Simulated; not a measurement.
# Cl6Bi6, PBE: a self-consistent calculation at fixed positions

Program: an electronic-structure code (development build), plane waves with its own PAW datasets. The cell is a known structure type with other elements put in, then strained and with its atoms displaced. It was generated, and needn't be a real material.

## Input

Lengths are in Å, energies in eV and positions fractional. Keys for the starting density, mixing and convergence are left out.

```yaml
crystal:
  lattice:
    - [4.162276, -0.040474, -0.014553]
    - [2.137632, -5.832578, -0.025703]
    - [0.054035, -0.049019, -15.315678]
  atoms:
    - { symbol: Cl, position: [0.108746, 0.792469, 0.883581] }
    - { symbol: Cl, position: [0.888557, 0.14232, 0.374427] }
    - { symbol: Cl, position: [0.989659, 0.129593, 0.11551] }
    - { symbol: Cl, position: [0.131019, 0.810004, 0.615233] }
    - { symbol: Cl, position: [0.380255, 0.198053, 0.752042] }
    - { symbol: Cl, position: [0.540959, 0.81845, 0.263231] }
    - { symbol: Bi, position: [0.630285, 0.611761, 0.756616] }
    - { symbol: Bi, position: [0.313666, 0.306394, 0.252076] }
    - { symbol: Bi, position: [0.596533, 0.734347, 0.447188] }
    - { symbol: Bi, position: [0.376838, 0.254693, 0.960296] }
    - { symbol: Bi, position: [0.351201, 0.25881, 0.529821] }
    - { symbol: Bi, position: [0.652424, 0.696627, 0.05322] }
kpoints:
  mp_grid: { grid: [5, 3, 2], shift: [0.5, 0.0, 0.0] }
magnetization:
  spin_polarized: false
scf:
  occupations: { method: fermi_dirac }
  lower_state_search: "off"
hamiltonian:
  pseudopotentials: { kind: paw }
  xc: pbe
basis:
  ecutwfc: 420
```

## Result

- Free energy: -80857.9081 eV per cell, -6738.1590 eV per atom (its zero depends on the PAW datasets)
- Energy extrapolated to zero smearing: -80857.7727 eV per cell
- Valence electrons: 132
- k-points at the start of the run: 16
- Spin: not polarised

Electrons near each atom are the smooth valence density's integral over a sphere (radii in Å: Cl 1.28, Bi 1.40). The spheres may overlap, only waves up to 11 Å⁻¹ are summed, and the values aren't ionic charges.

| Atom | Electrons |
|---|---|
| Cl 1 | 6.12 |
| Cl 2 | 6.15 |
| Cl 3 | 6.13 |
| Cl 4 | 6.11 |
| Cl 5 | 6.09 |
| Cl 6 | 6.15 |
| Bi 7 | 12.47 |
| Bi 8 | 12.52 |
| Bi 9 | 12.59 |
| Bi 10 | 12.57 |
| Bi 11 | 12.59 |
| Bi 12 | 12.59 |

Long-wave Fourier components of the smooth valence density, as its integral over the cell times exp(-iG·r), in electrons:

| h k l | d, Å | Re | Im |
|---|---|---|---|
| 0 0 1 | 15.315 | -0.01 | -3.48 |
| 0 0 2 | 7.658 | 8.19 | 4.10 |
| 0 1 0 | 5.811 | -4.04 | -2.25 |
| 0 1 1 | 5.445 | -11.3 | -6.95 |
| 0 1 -1 | 5.422 | 5.60 | 6.35 |
| 0 0 3 | 5.105 | -0.53 | -4.85 |
| 0 1 2 | 4.643 | 4.43 | 1.53 |
| 0 1 -2 | 4.615 | 4.24 | 0.70 |
| 1 1 0 | 3.942 | -22.5 | -7.23 |
| 1 0 0 | 3.894 | -30.0 | -8.05 |
| 0 1 3 | 3.847 | 22.9 | 5.25 |
| 0 0 4 | 3.829 | 27.3 | -3.56 |
| 1 1 1 | 3.826 | -3.97 | 6.90 |
| 0 1 -3 | 3.824 | -21.3 | -5.13 |

This state isn't known to be the ground state.
